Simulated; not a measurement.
# V4O4Si4, PBE +U: a self-consistent calculation at fixed positions

Program: an electronic-structure code (development build), plane waves with its own PAW datasets. The cell is a known structure type with other elements put in, at an estimated volume. It was generated, and needn't be a real material.

## Input

Lengths are in Å, energies in eV and positions fractional. Keys for the starting density, mixing and convergence are left out.

```yaml
crystal:
  lattice:
    - [3.39614742, 0.0, 7.65097948]
    - [0.0, 3.39614742, 0.0]
    - [3.39614742, 0.0, -7.65097948]
  atoms:
    - { symbol: V, position: [0.135, 0.5, 0.865], spin: 2.0 }
    - { symbol: V, position: [0.635, 0.5, 0.365], spin: 2.0 }
    - { symbol: V, position: [0.115, 0.0, 0.385], spin: -2.0 }
    - { symbol: V, position: [0.615, 0.0, 0.885], spin: -2.0 }
    - { symbol: O, position: [0.3125, 0.5, 0.6875] }
    - { symbol: O, position: [0.8125, 0.5, 0.1875] }
    - { symbol: O, position: [0.4375, 0.0, 0.0625] }
    - { symbol: O, position: [0.9375, 0.0, 0.5625] }
    - { symbol: Si, position: [0.0, 0.0, 0.0] }
    - { symbol: Si, position: [0.5, 0.0, 0.5] }
    - { symbol: Si, position: [0.25, 0.5, 0.25] }
    - { symbol: Si, position: [0.75, 0.5, 0.75] }
kpoints:
  mp_grid: { grid: [3, 5, 3], shift: [0.5, 0.0, 0.5] }
magnetization:
  spin_polarized: true
scf:
  occupations: { method: fermi_dirac }
hamiltonian:
  pseudopotentials: { kind: paw }
  xc: pbe
  hubbard:
    projectors: all-electron-ortho-atomic
    sites: [{ species: V, l: d, u_eff: 1.86 }]
basis:
  ecutwfc: 420
```

## Result

- Free energy: -16450.9149 eV per cell, -1370.9096 eV per atom (its zero depends on the PAW datasets)
- Energy extrapolated to zero smearing: -16450.8545 eV per cell
- Valence electrons: 92
- k-points at the start of the run: 12
- Spin: collinear
- Total spin moment of the cell: about 0.0 μB

Electrons near each atom are the smooth valence density's integral over a sphere (radii in Å: V 1.40, O 0.95, Si 1.40). The spheres may overlap, only waves up to 11 Å⁻¹ are summed, and the values aren't ionic charges. The spin moments are the program's own, from other spheres that don't overlap.

| Atom | Electrons | Spin moment, μB |
|---|---|---|
| V 1 | 11.65 | 1.91 |
| V 2 | 11.65 | 1.91 |
| V 3 | 11.65 | -1.91 |
| V 4 | 11.65 | -1.91 |
| O 5 | 5.41 | 0.13 |
| O 6 | 5.41 | 0.13 |
| O 7 | 5.41 | -0.13 |
| O 8 | 5.41 | -0.13 |
| Si 9 | 3.74 | 0.00 |
| Si 10 | 3.74 | 0.00 |
| Si 11 | 3.74 | 0.00 |
| Si 12 | 3.74 | 0.00 |

Long-wave Fourier components of the smooth valence density, as its integral over the cell times exp(-iG·r), in electrons:

| h k l | d, Å | Re | Im |
|---|---|---|---|
| 1 0 -1 | 7.651 | -9.19 | 0.00 |
| 2 0 -2 | 3.825 | -29.7 | 0.00 |
| 0 0 2 | 3.104 | 0.00 | 20.6 |
| 1 1 -1 | 3.104 | 0.00 | 20.6 |
| 1 -1 -1 | 3.104 | 0.00 | 20.6 |
| 2 0 0 | 3.104 | 0.00 | -20.6 |
| 3 0 -3 | 2.550 | 23.5 | 0.00 |
| 1 0 -3 | 2.540 | 0.00 | -8.84 |
| 2 1 -2 | 2.540 | 0.00 | 8.85 |
| 2 -1 -2 | 2.540 | 0.00 | 8.85 |
| 3 0 -1 | 2.540 | 0.00 | -8.84 |
| 1 1 1 | 2.401 | -40.6 | 0.00 |
| 1 -1 1 | 2.401 | -40.6 | 0.00 |
| 0 1 2 | 2.291 | 14.2 | 0.00 |

This state isn't known to be the ground state.
